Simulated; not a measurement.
# Te6Al6Au, a composed functional: a self-consistent calculation at fixed positions

Program: an electronic-structure code (development build), plane waves with its own PAW datasets. The cell is disordered. It was generated, and needn't be a real material.

## Input

Lengths are in Å, energies in eV and positions fractional. Keys for the starting density, mixing and convergence are left out.

```yaml
crystal:
  lattice:
    - [6.691507, -1.770462, -0.881778]
    - [-0.130721, 6.102609, 0.45205]
    - [0.582929, 1.182526, 7.82197]
  atoms:
    - { symbol: Te, position: [0.295698, 0.37601, 0.162521] }
    - { symbol: Te, position: [0.935165, 0.629304, 0.830469] }
    - { symbol: Al, position: [0.787525, 0.044066, 0.719657] }
    - { symbol: Al, position: [0.937349, 0.6282, 0.460391] }
    - { symbol: Au, position: [0.532777, 0.684186, 0.422171] }
    - { symbol: Al, position: [0.356484, 0.923082, 0.648719] }
    - { symbol: Al, position: [0.873012, 0.213551, 0.107863] }
    - { symbol: Te, position: [0.629628, 0.224964, 0.38218] }
    - { symbol: Te, position: [0.139994, 0.848597, 0.133348] }
    - { symbol: Te, position: [0.215564, 0.416232, 0.690161] }
    - { symbol: Te, position: [0.666001, 0.752106, 0.05395] }
    - { symbol: Al, position: [0.53967, 0.296153, 0.913016] }
    - { symbol: Al, position: [0.042566, 0.107447, 0.449767] }
kpoints:
  mp_grid: { grid: [3, 3, 3], shift: [0.5, 0.0, 0.5] }
magnetization:
  spin_polarized: false
scf:
  occupations: { method: fermi_dirac }
  lower_state_search: "off"
hamiltonian:
  pseudopotentials: { kind: paw }
  xc: { exchange: r2scan, correlation: pbesol }
basis:
  ecutwfc: 500
```

## Result

- Free energy: -58452.4534 eV per cell, -4496.3426 eV per atom (its zero depends on the PAW datasets)
- Energy extrapolated to zero smearing: -58452.3456 eV per cell
- Valence electrons: 133
- k-points at the start of the run: 14
- Spin: not polarised

Electrons near each atom are the smooth valence density's integral over a sphere (radii in Å: Te 1.40, Al 1.40, Au 1.40). The spheres may overlap, only waves up to 11 Å⁻¹ are summed, and the values aren't ionic charges.

| Atom | Electrons |
|---|---|
| Te 1 | 14.13 |
| Te 2 | 14.13 |
| Al 3 | 1.84 |
| Al 4 | 1.81 |
| Au 5 | 17.76 |
| Al 6 | 1.77 |
| Al 7 | 1.88 |
| Te 8 | 14.10 |
| Te 9 | 14.07 |
| Te 10 | 14.12 |
| Te 11 | 14.12 |
| Al 12 | 1.80 |
| Al 13 | 1.89 |

Long-wave Fourier components of the smooth valence density, as its integral over the cell times exp(-iG·r), in electrons:

| h k l | d, Å | Re | Im |
|---|---|---|---|
| 0 0 1 | 7.734 | 3.99 | -17.3 |
| 1 0 0 | 6.689 | -9.98 | -3.94 |
| 0 1 0 | 5.749 | -23.4 | 16.8 |
| 1 0 -1 | 5.141 | 18.8 | -26.4 |
| 0 1 1 | 5.140 | 2.99 | 2.64 |
| 1 -1 0 | 5.093 | 15.7 | 6.05 |
| 1 0 1 | 4.982 | 20.3 | 18.6 |
| 1 -1 -1 | 4.719 | 10.2 | -5.36 |
| 0 1 -1 | 4.222 | 2.70 | 25.5 |
| 1 -1 1 | 3.904 | 7.49 | -21.0 |
| 1 1 0 | 3.873 | -10.7 | 13.0 |
| 0 0 2 | 3.867 | -1.62 | -4.07 |
| 1 1 1 | 3.640 | -18.2 | -15.9 |
| 0 1 2 | 3.561 | 8.69 | 12.7 |

This state isn't known to be the ground state.
